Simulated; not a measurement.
# W2C2, PBE +U: a self-consistent calculation at fixed positions

Program: an electronic-structure code (development build), plane waves with its own PAW datasets. The cell matches entry 2102292 of the Crystallography Open Database, at 1.024 times its volume per atom.

## Input

Lengths are in Å, energies in eV and positions fractional. Keys for the starting density, mixing and convergence are left out.

```yaml
crystal:
  lattice:
    - [2.9209057, 0.0, 2.85358236]
    - [-1.46045285, 2.52957367, 0.0]
    - [2.9209057, 0.0, -2.85358236]
  atoms:
    - { symbol: W, position: [0.0, 0.0, 0.0] }
    - { symbol: W, position: [0.5, 0.0, 0.5] }
    - { symbol: C, position: [0.083335, 0.33333, 0.583335] }
    - { symbol: C, position: [0.583335, 0.33333, 0.083335] }
kpoints:
  mp_grid: { grid: [5, 7, 5], shift: [0.5, 0.0, 0.5] }
magnetization:
  spin_polarized: false
scf:
  occupations: { method: cold, width: 0.1057 }
hamiltonian:
  pseudopotentials: { kind: paw }
  xc: pbe
  hubbard:
    projectors: all-electron-ortho-atomic
    sites: [{ species: W, l: d, u: 4.66, j: 0.92 }]
basis:
  ecutwfc: 420
```

## Result

- Free energy: -21262.8664 eV per cell, -5315.7166 eV per atom (its zero depends on the PAW datasets)
- Energy extrapolated to zero smearing: -21262.8661 eV per cell
- Valence electrons: 36
- k-points at the start of the run: 54
- Spin: not polarised

Electrons near each atom are the smooth valence density's integral over a sphere (radii in Å: W 1.40, C 1.06). The spheres may overlap, only waves up to 11 Å⁻¹ are summed, and the values aren't ionic charges.

| Atom | Electrons |
|---|---|
| W 1 | 12.91 |
| W 2 | 12.91 |
| C 3 | 4.07 |
| C 4 | 4.07 |

Eigenvalues of the Hubbard occupation matrices (for one spin):

- W 1 5d: 0.42 0.42 0.49 0.49 0.53
- W 2 5d: 0.42 0.42 0.49 0.49 0.53

Long-wave Fourier components of the smooth valence density, as its integral over the cell times exp(-iG·r), in electrons:

| h k l | d, Å | Re | Im |
|---|---|---|---|
| 1 0 -1 | 2.854 | 9.26 | 0.00 |
| 1 0 1 | 2.530 | 9.75 | 3.27 |
| 0 1 0 | 2.530 | 9.74 | -3.27 |
| 1 -1 1 | 2.530 | 9.74 | -3.27 |
| 0 0 2 | 1.893 | 7.91 | -1.86 |
| 2 0 0 | 1.893 | 7.91 | -1.86 |
| 0 1 -2 | 1.893 | 7.92 | -1.86 |
| 1 1 -1 | 1.893 | 7.91 | 1.86 |
| 1 -1 -1 | 1.893 | 7.91 | -1.86 |
| 2 -1 0 | 1.893 | 7.92 | 1.86 |
| 1 1 1 | 1.460 | 4.20 | 0.00 |
| 2 -1 2 | 1.460 | 4.21 | 0.00 |
| 1 -2 1 | 1.460 | 4.20 | 0.00 |
| 2 0 -2 | 1.427 | 3.84 | 0.00 |

This state isn't known to be the ground state.
